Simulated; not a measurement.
# Ru2AlNb, PBE: a self-consistent calculation at fixed positions

Program: an electronic-structure code (development build), plane waves with its own PAW datasets. The cell is strained, with displaced atoms. It was generated, and needn't be a real material.

## Input

Lengths are in Å, energies in eV and positions fractional. Keys for the starting density, mixing and convergence are left out.

```yaml
crystal:
  lattice:
    - [0.034524, 3.25616, 3.080464]
    - [3.143572, -0.017238, 3.132226]
    - [3.024351, 3.188699, 0.101984]
  atoms:
    - { symbol: Ru, position: [0.256089, 0.224764, 0.243653] }
    - { symbol: Ru, position: [0.73066, 0.724874, 0.809885] }
    - { symbol: Al, position: [0.001743, 0.021278, 0.989732] }
    - { symbol: Nb, position: [0.53952, 0.491339, 0.521744] }
kpoints:
  mp_grid: { grid: [5, 5, 5], shift: [0.5, 0.0, 0.5] }
magnetization:
  spin_polarized: false
scf:
  occupations: { method: cold, width: 0.0399 }
  lower_state_search: "off"
hamiltonian:
  pseudopotentials: { kind: paw }
  xc: pbe
basis:
  ecutwfc: 420
```

## Result

- Free energy: -16849.0005 eV per cell, -4212.2501 eV per atom (its zero depends on the PAW datasets)
- Energy extrapolated to zero smearing: -16849.0004 eV per cell
- Valence electrons: 48
- k-points at the start of the run: 63
- Spin: not polarised

Electrons near each atom are the smooth valence density's integral over a sphere (radii in Å: Ru 1.40, Al 1.40, Nb 1.40). The spheres may overlap, only waves up to 11 Å⁻¹ are summed, and the values aren't ionic charges.

| Atom | Electrons |
|---|---|
| Ru 1 | 15.38 |
| Ru 2 | 15.35 |
| Al 3 | 2.45 |
| Nb 4 | 11.59 |

Long-wave Fourier components of the smooth valence density, as the integral over the cell of the density times exp(-iG·r), in electrons:

| h k l | d, Å | Re | Im |
|---|---|---|---|
| 0 1 0 | 3.671 | -7.20 | -0.59 |
| 1 1 1 | 3.645 | -9.64 | 2.49 |
| 1 0 0 | 3.583 | -8.63 | 1.91 |
| 0 0 1 | 3.483 | -2.41 | 0.37 |
| 1 0 1 | 3.230 | -12.9 | -0.13 |
| 0 1 1 | 3.063 | -11.8 | -0.43 |
| 1 1 0 | 3.052 | -11.9 | -5.36 |
| 1 -1 0 | 2.254 | 18.1 | -2.96 |
| 2 1 1 | 2.237 | 17.4 | -1.46 |
| 1 2 1 | 2.219 | 17.4 | 1.33 |
| 0 1 -1 | 2.200 | 16.6 | 5.00 |
| 1 1 2 | 2.192 | 16.2 | -3.65 |
| 1 0 -1 | 2.109 | 15.6 | 2.05 |
| 1 -1 1 | 1.943 | -1.89 | 1.09 |

This state isn't known to be the ground state.
